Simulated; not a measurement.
# I4Bi4, HSE06: a self-consistent calculation at fixed positions

Program: an electronic-structure code (development build), plane waves with its own PAW datasets. The cell is strained, with displaced atoms. It was generated, and needn't be a real material. It carries a charge of -1 e.

## Input

Lengths are in Å, energies in eV and positions fractional. Keys for the starting density, mixing and convergence are left out.

```yaml
crystal:
  lattice:
    - [0.055537, 4.476278, 0.020707]
    - [6.944073, -2.147963, 0.056645]
    - [3.027841, -0.006314, -10.107363]
  atoms:
    - { symbol: I, position: [0.886228, 0.72045, 0.612759] }
    - { symbol: I, position: [0.127249, 0.294347, 0.389911] }
    - { symbol: Bi, position: [0.219018, 0.390992, 0.716193] }
    - { symbol: Bi, position: [0.792982, 0.585527, 0.289978] }
    - { symbol: Bi, position: [0.82116, 0.641379, 0.990662] }
    - { symbol: Bi, position: [0.208613, 0.361967, 0.010538] }
    - { symbol: I, position: [0.478735, 0.060139, 0.793952] }
    - { symbol: I, position: [0.477966, 0.916506, 0.221259] }
kpoints:
  mp_grid: { grid: [3, 2, 1], shift: [0, 0, 0] }
magnetization:
  spin_polarized: false
scf:
  occupations: { method: fermi_dirac }
hamiltonian:
  pseudopotentials: { kind: paw }
  xc: hse06
total_charge: -1
basis:
  ecutwfc: 420
```

## Result

The hybrid ran on the mesh above. Its free energy and density were then corrected to a 4×3×2 mesh, by adding the change that a PBE run showed between the two meshes.

- Free energy: -79665.2483 eV per cell, -9958.1560 eV per atom (its zero depends on the PAW datasets)
- Valence electrons: 129
- k-points at the start of the run: 4
- Spin: not polarised

Electrons near each atom are the smooth valence density's integral over a sphere (radii in Å: I 1.40, Bi 1.40). The spheres may overlap, only waves up to 11 Å⁻¹ are summed, and the values aren't ionic charges.

| Atom | Electrons |
|---|---|
| I 1 | 15.12 |
| I 2 | 15.14 |
| Bi 3 | 12.74 |
| Bi 4 | 12.75 |
| Bi 5 | 12.88 |
| Bi 6 | 12.89 |
| I 7 | 15.13 |
| I 8 | 15.13 |

Long-wave Fourier components of the smooth valence density, as the integral over the cell of the density times exp(-iG·r), in electrons:

| h k l | d, Å | Re | Im |
|---|---|---|---|
| 0 0 1 | 10.136 | 4.20 | -0.11 |
| 0 1 0 | 6.696 | -17.2 | 0.98 |
| 0 1 1 | 6.475 | 6.76 | 2.42 |
| 0 0 2 | 5.068 | -17.6 | 2.87 |
| 0 1 -1 | 4.986 | -6.02 | -2.31 |
| 0 1 2 | 4.721 | 2.37 | -0.50 |
| 1 0 0 | 4.279 | 5.37 | -5.14 |
| 1 -1 0 | 4.210 | 7.95 | -3.11 |
| 1 0 1 | 4.061 | -6.62 | -0.84 |
| 1 -1 -1 | 4.027 | -13.4 | -4.27 |
| 1 0 -1 | 3.833 | -19.7 | -1.30 |
| 1 -1 1 | 3.763 | 1.21 | 1.63 |
| 0 1 -2 | 3.590 | -37.9 | -1.09 |
| 0 2 1 | 3.480 | 22.5 | -2.45 |

This state isn't known to be the ground state.
